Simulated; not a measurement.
# SbMgCu, a composed functional: a self-consistent calculation at fixed positions

Program: an electronic-structure code (development build), plane waves with its own PAW datasets. The cell is strained, with displaced atoms. It was generated, and needn't be a real material.

## Input

Lengths are in Å, energies in eV and positions fractional. Keys for the starting density, mixing and convergence are left out.

```yaml
crystal:
  lattice:
    - [-0.041729, 3.053266, 3.018666]
    - [2.888547, 0.015152, 2.961785]
    - [2.959128, 3.066965, -0.055428]
  atoms:
    - { symbol: Sb, position: [0.012089, 0.018197, 0.987197] }
    - { symbol: Mg, position: [0.512576, 0.5263, 0.479052] }
    - { symbol: Cu, position: [0.243048, 0.245658, 0.257178] }
kpoints:
  mp_grid: { grid: [5, 5, 5], shift: [0.5, 0.0, 0.0] }
magnetization:
  spin_polarized: false
scf:
  occupations: { method: fermi_dirac }
  lower_state_search: "off"
hamiltonian:
  pseudopotentials: { kind: paw }
  xc: { exchange: { pbe: 0.55, rpw86: 0.45 }, correlation: pbesol }
basis:
  ecutwfc: 420
```

## Result

- Free energy: -15090.7077 eV per cell, -5030.2359 eV per atom (its zero depends on the PAW datasets)
- Energy extrapolated to zero smearing: -15090.7007 eV per cell
- Valence electrons: 44
- k-points at the start of the run: 63
- Spin: not polarised

Electrons near each atom are the smooth valence density's integral over a sphere (radii in Å: Sb 1.40, Mg 1.40, Cu 1.40). The spheres may overlap, only waves up to 11 Å⁻¹ are summed, and the values aren't ionic charges.

| Atom | Electrons |
|---|---|
| Sb 1 | 13.42 |
| Mg 2 | 9.16 |
| Cu 3 | 18.94 |

Long-wave Fourier components of the smooth valence density, as the integral over the cell of the density times exp(-iG·r), in electrons:

| h k l | d, Å | Re | Im |
|---|---|---|---|
| 0 0 1 | 3.523 | 1.83 | -15.8 |
| 1 0 0 | 3.502 | 3.15 | -15.7 |
| 1 1 1 | 3.436 | 1.98 | 15.2 |
| 0 1 0 | 3.413 | 2.84 | -15.3 |
| 1 0 1 | 3.052 | 1.48 | 0.45 |
| 1 1 0 | 3.016 | 1.10 | -4.47 |
| 0 1 1 | 2.943 | 1.32 | -0.28 |
| 1 0 -1 | 2.147 | 24.0 | -1.17 |
| 2 1 1 | 2.146 | 24.0 | -1.47 |
| 0 1 -1 | 2.145 | 23.8 | -2.11 |
| 1 1 2 | 2.129 | 24.1 | -0.29 |
| 1 -1 0 | 2.108 | 23.9 | 0.94 |
| 1 2 1 | 2.068 | 23.1 | -2.32 |
| 1 0 2 | 1.844 | 0.36 | 9.95 |

This state isn't known to be the ground state.
